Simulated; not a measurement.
# O6H6Gd2, PBE: a self-consistent calculation at fixed positions

Program: an electronic-structure code (development build), plane waves with its own PAW datasets. The cell is a known structure type with other elements put in, then strained and with its atoms displaced. It was generated, and needn't be a real material.

## Input

Lengths are in Å, energies in eV and positions fractional. Keys for the starting density, mixing and convergence are left out.

```yaml
crystal:
  lattice:
    - [6.226378, 0.022134, 0.083486]
    - [-3.09402, 5.525552, 0.024197]
    - [0.047257, 0.043099, 3.567746]
  atoms:
    - { symbol: O, position: [0.398534, 0.311458, 0.253567] }
    - { symbol: O, position: [0.080846, 0.394299, 0.753381] }
    - { symbol: O, position: [0.688173, 0.086654, 0.25383] }
    - { symbol: O, position: [0.599045, 0.686842, 0.755601] }
    - { symbol: O, position: [0.913728, 0.601905, 0.249056] }
    - { symbol: O, position: [0.309309, 0.912517, 0.750163] }
    - { symbol: H, position: [0.254998, 0.14051, 0.246506] }
    - { symbol: H, position: [0.11704, 0.256179, 0.762947] }
    - { symbol: H, position: [0.856052, 0.107708, 0.247596] }
    - { symbol: H, position: [0.740685, 0.85305, 0.74371] }
    - { symbol: H, position: [0.88288, 0.74065, 0.253792] }
    - { symbol: H, position: [0.142374, 0.883313, 0.749875] }
    - { symbol: Gd, position: [0.32682, 0.663009, 0.254033] }
    - { symbol: Gd, position: [0.671061, 0.33516, 0.755237] }
kpoints:
  mp_grid: { grid: [4, 3, 5], shift: [0.5, 0.5, 0.0] }
magnetization:
  spin_polarized: false
scf:
  occupations: { method: fermi_dirac }
  lower_state_search: "off"
hamiltonian:
  pseudopotentials: { kind: paw }
  xc: pbe
basis:
  ecutwfc: 420
```

## Result

- Free energy: -22160.0108 eV per cell, -1582.8579 eV per atom (its zero depends on the PAW datasets)
- Energy extrapolated to zero smearing: -22159.2309 eV per cell
- Valence electrons: 78
- k-points at the start of the run: 30
- Spin: not polarised

Electrons near each atom are the smooth valence density's integral over a sphere (radii in Å: O 0.95, H 0.66, Gd 1.40). The spheres may overlap, only waves up to 11 Å⁻¹ are summed, and the values aren't ionic charges.

| Atom | Electrons |
|---|---|
| O 1 | 5.81 |
| O 2 | 5.83 |
| O 3 | 5.83 |
| O 4 | 5.83 |
| O 5 | 5.84 |
| O 6 | 5.85 |
| H 7 | 0.95 |
| H 8 | 0.97 |
| H 9 | 1.02 |
| H 10 | 1.00 |
| H 11 | 1.02 |
| H 12 | 1.08 |
| Gd 13 | 15.80 |
| Gd 14 | 15.80 |

Long-wave Fourier components of the smooth valence density, as its integral over the cell times exp(-iG·r), in electrons:

| h k l | d, Å | Re | Im |
|---|---|---|---|
| 0 1 0 | 5.535 | -16.9 | -0.14 |
| 1 0 0 | 5.441 | -15.5 | -0.03 |
| 1 -1 0 | 5.411 | -16.9 | -0.07 |
| 0 0 1 | 3.566 | 0.21 | 0.00 |
| 1 1 0 | 3.183 | 11.3 | -0.03 |
| 1 -2 0 | 3.165 | 11.0 | -0.09 |
| 2 -1 0 | 3.112 | 10.5 | 0.07 |
| 1 0 1 | 3.031 | -10.4 | 0.46 |
| 0 1 1 | 3.031 | 9.78 | -0.25 |
| 1 -1 1 | 2.993 | 9.92 | -0.38 |
| 0 1 -1 | 2.966 | -10.1 | -0.44 |
| 1 -1 -1 | 2.962 | -9.71 | -0.34 |
| 1 0 -1 | 2.936 | 10.3 | 0.53 |
| 0 2 0 | 2.768 | -10.3 | -0.12 |

This state isn't known to be the ground state.
